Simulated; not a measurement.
# TmCd2, PBE with spin-orbit coupling: a self-consistent calculation at fixed positions

Program: an electronic-structure code (development build), plane waves with its own PAW datasets. The cell matches entry 1524584 of the Crystallography Open Database, at 1.036 times its volume per atom.

## Input

Lengths are in Å, energies in eV and positions fractional. Keys for the starting density, mixing and convergence are left out.

```yaml
crystal:
  lattice:
    - [4.93854885, 0.0, 0.0]
    - [-2.46927443, 4.27690474, 0.0]
    - [0.0, 0.0, 3.4539482]
  atoms:
    - { symbol: Tm, position: [0.0, 0.0, 0.0], spin: 2, spin_axis: [-0.53872, 0.82745, -0.15845] }
    - { symbol: Cd, position: [0.3333, 0.6667, 0.42] }
    - { symbol: Cd, position: [0.6667, 0.3333, 0.58] }
kpoints:
  mp_grid: { grid: [4, 4, 5], shift: [0.0, 0.0, 0.5] }
magnetization:
  noncollinear: true
  spin_orbit: true
scf:
  occupations: { method: fermi_dirac }
hamiltonian:
  pseudopotentials: { kind: paw_fr }
  xc: pbe
basis:
  ecutwfc: 420
```

## Result

- Free energy: -29441.9233 eV per cell, -9813.9744 eV per atom (its zero depends on the PAW datasets)
- Energy extrapolated to zero smearing: -29441.7904 eV per cell
- Valence electrons: 63
- k-points at the start of the run: 42
- Spin: spinor wavefunctions
- Total spin moment of the cell: about (-0.5, 0.9, 0.0) μB

Electrons near each atom are the smooth valence density's integral over a sphere (radii in Å: Tm 1.40, Cd 1.40). The spheres may overlap, only waves up to 11 Å⁻¹ are summed, and the values aren't ionic charges. The spin moments are the program's own, under a smooth weight round each atom that overlaps its neighbours', so an atom can show some of a neighbour's spin and they needn't add up to the total.

| Atom | Electrons | Spin moment (x, y, z), μB |
|---|---|---|
| Tm 1 | 20.79 | -0.48, 0.84, -0.01 |
| Cd 2 | 18.82 | 0.00, 0.00, 0.00 |
| Cd 3 | 18.82 | 0.00, 0.00, 0.00 |

Long-wave Fourier components of the smooth valence density, as its integral over the cell times exp(-iG·r), in electrons:

| h k l | d, Å | Re | Im |
|---|---|---|---|
| 1 -1 0 | 4.277 | 2.29 | 0.00 |
| 1 0 0 | 4.277 | 2.31 | 0.00 |
| 0 1 0 | 4.277 | 2.31 | 0.00 |
| 0 0 1 | 3.454 | -8.83 | 0.00 |
| 1 -1 1 | 2.687 | 35.9 | 0.00 |
| 1 -1 -1 | 2.687 | 15.2 | 0.00 |
| 1 0 1 | 2.687 | 15.2 | 0.00 |
| 1 0 -1 | 2.687 | 35.9 | 0.00 |
| 0 1 1 | 2.687 | 35.9 | 0.00 |
| 0 1 -1 | 2.687 | 15.2 | 0.00 |
| 2 -1 0 | 2.469 | 36.8 | 0.00 |
| 1 -2 0 | 2.469 | 36.9 | 0.00 |
| 1 1 0 | 2.469 | 36.8 | 0.00 |
| 2 -2 0 | 2.139 | 2.51 | 0.00 |

This state isn't known to be the ground state. An open f shell has many self-consistent states, and a run often ends in a higher one.
